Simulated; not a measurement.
# Cl8Ag2Au2, BLYP: a self-consistent calculation at fixed positions

Program: an electronic-structure code (development build), plane waves with its own PAW datasets. The cell is a slab in vacuum. It was generated, and needn't be a real material.

## Input

Lengths are in Å, energies in eV and positions fractional. Keys for the starting density, mixing and convergence are left out.

```yaml
crystal:
  lattice:
    - [4.231995, 0.0, 0.0]
    - [-0.013677, 13.499489, 0.0]
    - [0.0, 0.0, 20.39494554]
  atoms:
    - { symbol: Cl, position: [0.641697, 0.039875, 0.58323007] }
    - { symbol: Cl, position: [0.599617, 0.680056, 0.42535636] }
    - { symbol: Cl, position: [0.944106, 0.173936, 0.41676993] }
    - { symbol: Cl, position: [0.94272, 0.521144, 0.58172748] }
    - { symbol: Cl, position: [0.204751, 0.272681, 0.5545164] }
    - { symbol: Cl, position: [0.275426, 0.471033, 0.42795515] }
    - { symbol: Cl, position: [0.200927, 0.984654, 0.43145963] }
    - { symbol: Cl, position: [0.254633, 0.744745, 0.55645213] }
    - { symbol: Ag, position: [0.710905, 0.355555, 0.50230803] }
    - { symbol: Ag, position: [0.72911, 0.8533, 0.49843525] }
    - { symbol: Au, position: [0.252471, 0.11927, 0.50120916] }
    - { symbol: Au, position: [0.318123, 0.606163, 0.48763236] }
kpoints:
  mp_grid: { grid: [4, 2, 1], shift: [0.5, 0.5, 0.0] }
magnetization:
  spin_polarized: false
scf:
  occupations: { method: cold, width: 0.147 }
  lower_state_search: "off"
hamiltonian:
  pseudopotentials: { kind: paw }
  xc: blyp
efield:
  axis: 3
  dipole_correction: true
  amplitude: 0.217
basis:
  ecutwfc: 420
```

## Result

- Free energy: -50242.9152 eV per cell, -4186.9096 eV per atom (its zero depends on the PAW datasets)
- Energy extrapolated to zero smearing: -50242.9152 eV per cell
- Valence electrons: 132
- k-points at the start of the run: 4
- Spin: not polarised

Electrons near each atom are the smooth valence density's integral over a sphere (radii in Å: Cl 1.28, Ag 1.40, Au 1.40). The spheres may overlap, only waves up to 11 Å⁻¹ are summed, and the values aren't ionic charges.

| Atom | Electrons |
|---|---|
| Cl 1 | 6.07 |
| Cl 2 | 6.56 |
| Cl 3 | 6.20 |
| Cl 4 | 6.05 |
| Cl 5 | 6.21 |
| Cl 6 | 6.27 |
| Cl 7 | 6.18 |
| Cl 8 | 6.17 |
| Ag 9 | 17.82 |
| Ag 10 | 17.76 |
| Au 11 | 17.82 |
| Au 12 | 18.21 |

Long-wave Fourier components of the smooth valence density, as its integral over the cell times exp(-iG·r), in electrons:

| h k l | d, Å | Re | Im |
|---|---|---|---|
| 0 0 1 | 20.395 | -125 | -2.16 |
| 0 1 0 | 13.499 | -2.21 | -2.20 |
| 0 1 1 | 11.257 | 3.23 | 2.26 |
| 0 1 -1 | 11.257 | 1.02 | 1.57 |
| 0 0 2 | 10.197 | 104 | 3.77 |
| 0 1 2 | 8.137 | -4.16 | -1.97 |
| 0 1 -2 | 8.137 | 0.45 | -0.46 |
| 0 0 3 | 6.798 | -78.2 | -4.51 |
| 0 2 0 | 6.750 | 0.11 | -9.65 |
| 0 2 1 | 6.408 | -1.59 | 7.70 |
| 0 2 -1 | 6.408 | 3.48 | 8.29 |
| 0 1 3 | 6.072 | 5.00 | 1.73 |
| 0 1 -3 | 6.072 | -2.22 | -0.76 |
| 0 2 2 | 5.628 | 0.97 | -2.31 |

This state isn't known to be the ground state.
